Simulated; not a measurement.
# BiSe, a composed functional: a self-consistent calculation at fixed positions

Program: an electronic-structure code (development build), plane waves with its own PAW datasets. The cell is a known structure type with other elements put in, at an estimated volume. It was generated, and needn't be a real material.

## Input

Lengths are in Å, energies in eV and positions fractional. Keys for the starting density, mixing and convergence are left out.

```yaml
crystal:
  lattice:
    - [0.0, 2.981833, 2.981833]
    - [2.981833, 0.0, 2.981833]
    - [2.981833, 2.981833, 0.0]
  atoms:
    - { symbol: Bi, position: [0.0, 0.0, 0.0] }
    - { symbol: Se, position: [0.5, 0.5, 0.5] }
kpoints:
  mp_grid: { grid: [5, 5, 5], shift: [0.0, 0.0, 0.0] }
magnetization:
  spin_polarized: false
scf:
  occupations: { method: fermi_dirac }
  lower_state_search: "off"
hamiltonian:
  pseudopotentials: { kind: paw }
  xc: { exchange: { b88: 0.45, slater: 0.55 }, correlation: lda }
basis:
  ecutwfc: 420
```

## Result

- Free energy: -17734.1703 eV per cell, -8867.0851 eV per atom (its zero depends on the PAW datasets)
- Energy extrapolated to zero smearing: -17734.1370 eV per cell
- Valence electrons: 31
- k-points at the start of the run: 10
- Spin: not polarised

Electrons near each atom are the smooth valence density's integral over a sphere (radii in Å: Bi 1.40, Se 1.40). The spheres may overlap, only waves up to 11 Å⁻¹ are summed, and the values aren't ionic charges.

| Atom | Electrons |
|---|---|
| Bi 1 | 12.77 |
| Se 2 | 15.02 |

Long-wave Fourier components of the smooth valence density, as its integral over the cell times exp(-iG·r), in electrons:

| h k l | d, Å | Re | Im |
|---|---|---|---|
| 0 0 1 | 3.443 | -2.81 | 0.00 |
| 0 1 0 | 3.443 | -2.81 | 0.00 |
| 1 0 0 | 3.443 | -2.81 | 0.00 |
| 1 1 1 | 3.443 | -2.81 | 0.00 |
| 0 1 1 | 2.982 | 18.7 | 0.00 |
| 1 0 1 | 2.982 | 18.7 | 0.00 |
| 1 1 0 | 2.982 | 18.7 | 0.00 |
| 0 1 -1 | 2.108 | 13.0 | 0.00 |
| 1 0 -1 | 2.108 | 13.0 | 0.00 |
| 1 1 2 | 2.108 | 13.0 | 0.00 |
| 1 2 1 | 2.108 | 13.0 | 0.00 |
| 1 -1 0 | 2.108 | 13.0 | 0.00 |
| 2 1 1 | 2.108 | 13.0 | 0.00 |
| 0 1 2 | 1.798 | -3.41 | 0.00 |

This state isn't known to be the ground state.
